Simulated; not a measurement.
# Ta2O7SrZr2, r2SCAN: a self-consistent calculation at fixed positions

Program: an electronic-structure code (development build), plane waves with its own PAW datasets. The cell is a known structure type with other elements put in, then strained and with its atoms displaced. It was generated, and needn't be a real material.

## Input

Lengths are in Å, energies in eV and positions fractional. Keys for the starting density, mixing and convergence are left out.

```yaml
crystal:
  lattice:
    - [-0.029906, 4.041315, -0.058366]
    - [4.025595, -0.029906, 0.022927]
    - [1.945023, 2.140171, -9.338034]
  atoms:
    - { symbol: Ta, position: [0.389923, 0.375988, 0.232565] }
    - { symbol: Ta, position: [0.607322, 0.608502, 0.774879] }
    - { symbol: O, position: [0.294586, 0.268663, 0.437795] }
    - { symbol: O, position: [0.744613, 0.709702, 0.559985] }
    - { symbol: O, position: [0.594665, 0.108473, 0.79456] }
    - { symbol: O, position: [0.115981, 0.60905, 0.803665] }
    - { symbol: O, position: [0.41147, 0.906333, 0.207066] }
    - { symbol: O, position: [0.897421, 0.393028, 0.195122] }
    - { symbol: Sr, position: [0.990937, 0.998812, 0.998188] }
    - { symbol: O, position: [0.502216, 0.511177, 0.990304] }
    - { symbol: Zr, position: [0.761676, 0.258802, 0.491806] }
    - { symbol: Zr, position: [0.232256, 0.75396, 0.503552] }
kpoints:
  mp_grid: { grid: [5, 5, 2], shift: [0.0, 0.0, 0.0] }
magnetization:
  spin_polarized: false
scf:
  occupations: { method: fermi_dirac, width: 0.0117 }
  lower_state_search: "off"
hamiltonian:
  pseudopotentials: { kind: paw }
  xc: r2scan
basis:
  ecutwfc: 500
```

## Result

- Free energy: -35824.2646 eV per cell, -2985.3554 eV per atom (its zero depends on the PAW datasets)
- Energy extrapolated to zero smearing: -35824.2627 eV per cell
- Valence electrons: 102
- k-points at the start of the run: 26
- Spin: not polarised

Electrons near each atom are the smooth valence density's integral over a sphere (radii in Å: Ta 1.40, O 0.95, Sr 1.40, Zr 1.40). The spheres may overlap, only waves up to 11 Å⁻¹ are summed, and the values aren't ionic charges.

| Atom | Electrons |
|---|---|
| Ta 1 | 11.77 |
| Ta 2 | 11.81 |
| O 3 | 6.06 |
| O 4 | 6.04 |
| O 5 | 5.79 |
| O 6 | 5.79 |
| O 7 | 5.78 |
| O 8 | 5.76 |
| Sr 9 | 8.02 |
| O 10 | 5.75 |
| Zr 11 | 10.78 |
| Zr 12 | 10.87 |

Long-wave Fourier components of the smooth valence density, as its integral over the cell times exp(-iG·r), in electrons:

| h k l | d, Å | Re | Im |
|---|---|---|---|
| 0 0 1 | 9.317 | -7.61 | -0.03 |
| 0 0 2 | 4.659 | 1.68 | 2.34 |
| 1 0 1 | 3.972 | -13.3 | 0.43 |
| 0 1 0 | 3.943 | -13.3 | -0.69 |
| 0 1 1 | 3.925 | -14.7 | -0.64 |
| 1 0 0 | 3.925 | -12.7 | 0.31 |
| 1 0 2 | 3.432 | 17.1 | -1.01 |
| 0 1 -1 | 3.395 | 14.3 | 1.57 |
| 0 1 2 | 3.361 | 12.6 | 0.49 |
| 1 0 -1 | 3.343 | 10.5 | 0.40 |
| 0 0 3 | 3.106 | -26.6 | 0.79 |
| 1 -1 0 | 2.872 | 0.81 | -2.32 |
| 1 1 1 | 2.831 | 1.04 | 1.33 |
| 1 0 3 | 2.779 | 3.37 | -0.36 |

This state isn't known to be the ground state.
